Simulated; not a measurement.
# Be2O2, PBE: a self-consistent calculation at fixed positions

Program: an electronic-structure code (development build), plane waves with its own PAW datasets. The cell is a slab in vacuum. It was generated, and needn't be a real material.

## Input

Lengths are in Å, energies in eV and positions fractional. Keys for the starting density, mixing and convergence are left out.

```yaml
crystal:
  lattice:
    - [2.8034, 0.0, 0.0]
    - [1.403219, -2.429196, 0.0]
    - [0.0, 0.0, 13.264061]
  atoms:
    - { symbol: Be, position: [0.34699, 0.281493, 0.101983] }
    - { symbol: Be, position: [0.664733, 0.70612, 0.273768] }
    - { symbol: O, position: [0.363283, 0.312884, 0.233951] }
    - { symbol: O, position: [0.635858, 0.667737, 0.06095] }
kpoints:
  mp_grid: { grid: [7, 7, 1], shift: [0.0, 0.0, 0.0] }
magnetization:
  spin_polarized: false
scf:
  occupations: { method: methfessel_paxton, width: 0.0153 }
  lower_state_search: "off"
hamiltonian:
  pseudopotentials: { kind: paw }
  xc: pbe
basis:
  ecutwfc: 420
```

## Result

- Free energy: -1323.3125 eV per cell, -330.8281 eV per atom (its zero depends on the PAW datasets)
- Energy extrapolated to zero smearing: -1323.3125 eV per cell
- Valence electrons: 16
- k-points at the start of the run: 25
- Spin: not polarised

Electrons near each atom are the smooth valence density's integral over a sphere (radii in Å: Be 1.31, O 0.95). The spheres may overlap, only waves up to 11 Å⁻¹ are summed, and the values aren't ionic charges.

| Atom | Electrons |
|---|---|
| Be 1 | 3.61 |
| Be 2 | 3.11 |
| O 3 | 5.81 |
| O 4 | 5.70 |

Long-wave Fourier components of the smooth valence density, as its integral over the cell times exp(-iG·r), in electrons:

| h k l | d, Å | Re | Im |
|---|---|---|---|
| 0 0 1 | 13.264 | 7.42 | -11.0 |
| 0 0 2 | 6.632 | -2.35 | -6.14 |
| 0 0 3 | 4.421 | 0.66 | 0.18 |
| 0 0 4 | 3.316 | 4.59 | -3.59 |
| 0 0 5 | 2.653 | -0.10 | -7.79 |
| 0 1 0 | 2.429 | -3.41 | -0.28 |
| 1 1 0 | 2.429 | -3.29 | -0.15 |
| 1 0 0 | 2.428 | -5.29 | -0.05 |
| 0 1 1 | 2.389 | -4.08 | 4.70 |
| 0 1 -1 | 2.389 | 0.34 | 0.34 |
| 1 1 1 | 2.389 | 0.55 | -0.45 |
| 1 1 -1 | 2.389 | -3.42 | -5.22 |
| 1 0 1 | 2.388 | -4.37 | 5.78 |
| 1 0 -1 | 2.388 | -0.91 | -1.37 |

This state isn't known to be the ground state.
